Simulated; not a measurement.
# ZnSe2, PBE: a self-consistent calculation at fixed positions

Program: an electronic-structure code (development build), plane waves with its own PAW datasets. The cell is a known structure type with other elements put in, then strained and with its atoms displaced. It was generated, and needn't be a real material.

## Input

Lengths are in Å, energies in eV and positions fractional. Keys for the starting density, mixing and convergence are left out.

```yaml
crystal:
  lattice:
    - [1.085903, -1.607849, -3.129409]
    - [-0.063351, 2.009514, -3.181335]
    - [5.221336, 1.535038, 3.210111]
  atoms:
    - { symbol: Zn, position: [0.978241, 0.003397, 0.986257] }
    - { symbol: Se, position: [0.252616, 0.180814, 0.741926] }
    - { symbol: Se, position: [0.738668, 0.836052, 0.260632] }
kpoints:
  mp_grid: { grid: [6, 6, 3], shift: [0.0, 0.0, 0.0] }
magnetization:
  spin_polarized: false
scf:
  occupations: { method: fermi_dirac, width: 0.0171 }
  lower_state_search: "off"
hamiltonian:
  pseudopotentials: { kind: paw }
  xc: pbe
basis:
  ecutwfc: 420
```

## Result

- Free energy: -14257.0528 eV per cell, -4752.3509 eV per atom (its zero depends on the PAW datasets)
- Energy extrapolated to zero smearing: -14257.0509 eV per cell
- Valence electrons: 44
- k-points at the start of the run: 56
- Spin: not polarised

Electrons near each atom are the smooth valence density's integral over a sphere (radii in Å: Zn 1.40, Se 1.40). The spheres may overlap, only waves up to 11 Å⁻¹ are summed, and the values aren't ionic charges.

| Atom | Electrons |
|---|---|
| Zn 1 | 11.23 |
| Se 2 | 14.81 |
| Se 3 | 14.74 |

Long-wave Fourier components of the smooth valence density, as the integral over the cell of the density times exp(-iG·r), in electrons:

| h k l | d, Å | Re | Im |
|---|---|---|---|
| 0 0 1 | 5.910 | 8.97 | 0.94 |
| 0 1 0 | 3.230 | 19.3 | -0.76 |
| 1 0 0 | 3.181 | 7.56 | 1.14 |
| 1 1 -1 | 3.159 | 0.18 | 0.41 |
| 0 1 -1 | 3.117 | -11.6 | -0.03 |
| 1 0 -1 | 3.027 | -13.2 | -0.34 |
| 1 1 0 | 2.996 | -11.2 | 1.46 |
| 0 0 2 | 2.955 | -13.2 | 1.78 |
| 1 0 1 | 2.619 | 27.2 | 2.10 |
| 0 1 1 | 2.617 | 24.5 | -0.51 |
| 1 1 -2 | 2.615 | 26.3 | -0.62 |
| 0 1 -2 | 2.445 | 0.45 | -1.18 |
| 1 0 -2 | 2.379 | 10.1 | -0.12 |
| 1 1 1 | 2.357 | 15.7 | 1.16 |

This state isn't known to be the ground state.
